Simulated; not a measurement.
# Ba2Mg2F8, PBE: a self-consistent calculation at fixed positions

Program: an electronic-structure code (development build), plane waves with its own PAW datasets. The cell matches entry 2104448 of the Crystallography Open Database, at 1.029 times its volume per atom.

## Input

Lengths are in Å, energies in eV and positions fractional. Keys for the starting density, mixing and convergence are left out.

```yaml
crystal:
  lattice:
    - [4.158057, 0.0, 0.0]
    - [2.079029, -7.299869, 0.0]
    - [0.0, 0.0, -5.866616]
  atoms:
    - { symbol: Ba, position: [0.85147, 0.29706, 0.4637] }
    - { symbol: Ba, position: [0.14853, 0.70294, 0.9637] }
    - { symbol: Mg, position: [0.4135, 0.173, 0.0] }
    - { symbol: Mg, position: [0.5865, 0.827, 0.5] }
    - { symbol: F, position: [0.3064, 0.3872, 0.197] }
    - { symbol: F, position: [0.6936, 0.6128, 0.697] }
    - { symbol: F, position: [0.3344, 0.3312, 0.7394] }
    - { symbol: F, position: [0.6656, 0.6688, 0.2394] }
    - { symbol: F, position: [0.4727, 0.0546, 0.3082] }
    - { symbol: F, position: [0.5273, 0.9454, 0.8082] }
    - { symbol: F, position: [0.9219, 0.1562, 0.0101] }
    - { symbol: F, position: [0.0781, 0.8438, 0.5101] }
kpoints:
  mp_grid: { grid: [5, 3, 3], shift: [0.0, 0.0, 0.5] }
magnetization:
  spin_polarized: false
scf:
  occupations: { method: fermi_dirac }
  lower_state_search: "off"
hamiltonian:
  pseudopotentials: { kind: paw }
  xc: pbe
basis:
  ecutwfc: 420
```

## Result

- Free energy: -22235.7830 eV per cell, -1852.9819 eV per atom (its zero depends on the PAW datasets)
- Energy extrapolated to zero smearing: -22235.7830 eV per cell
- Valence electrons: 96
- k-points at the start of the run: 16
- Spin: not polarised

Electrons near each atom are the smooth valence density's integral over a sphere (radii in Å: Ba 1.40, Mg 1.40, F 0.96). The spheres may overlap, only waves up to 11 Å⁻¹ are summed, and the values aren't ionic charges.

| Atom | Electrons |
|---|---|
| Ba 1 | 7.33 |
| Ba 2 | 7.33 |
| Mg 3 | 9.88 |
| Mg 4 | 9.88 |
| F 5 | 6.75 |
| F 6 | 6.75 |
| F 7 | 6.74 |
| F 8 | 6.74 |
| F 9 | 6.75 |
| F 10 | 6.75 |
| F 11 | 6.72 |
| F 12 | 6.72 |

Long-wave Fourier components of the smooth valence density, as its integral over the cell times exp(-iG·r), in electrons:

| h k l | d, Å | Re | Im |
|---|---|---|---|
| 0 1 0 | 7.300 | 7.19 | 0.00 |
| 0 1 1 | 4.573 | -4.02 | -14.6 |
| 0 1 -1 | 4.573 | 4.02 | -14.6 |
| 1 0 0 | 3.999 | -19.2 | 0.00 |
| 1 1 0 | 3.999 | -19.2 | 0.00 |
| 0 2 0 | 3.650 | -16.2 | 0.00 |
| 1 0 1 | 3.304 | -0.33 | -10.7 |
| 1 0 -1 | 3.304 | 0.33 | -10.7 |
| 1 1 1 | 3.304 | 0.33 | 10.7 |
| 1 1 -1 | 3.304 | -0.33 | 10.7 |
| 1 2 0 | 3.161 | 6.32 | 0.00 |
| 1 -1 0 | 3.161 | 6.32 | 0.00 |
| 0 2 1 | 3.099 | -5.51 | -20.6 |
| 0 2 -1 | 3.099 | 5.51 | -20.6 |

This state isn't known to be the ground state.
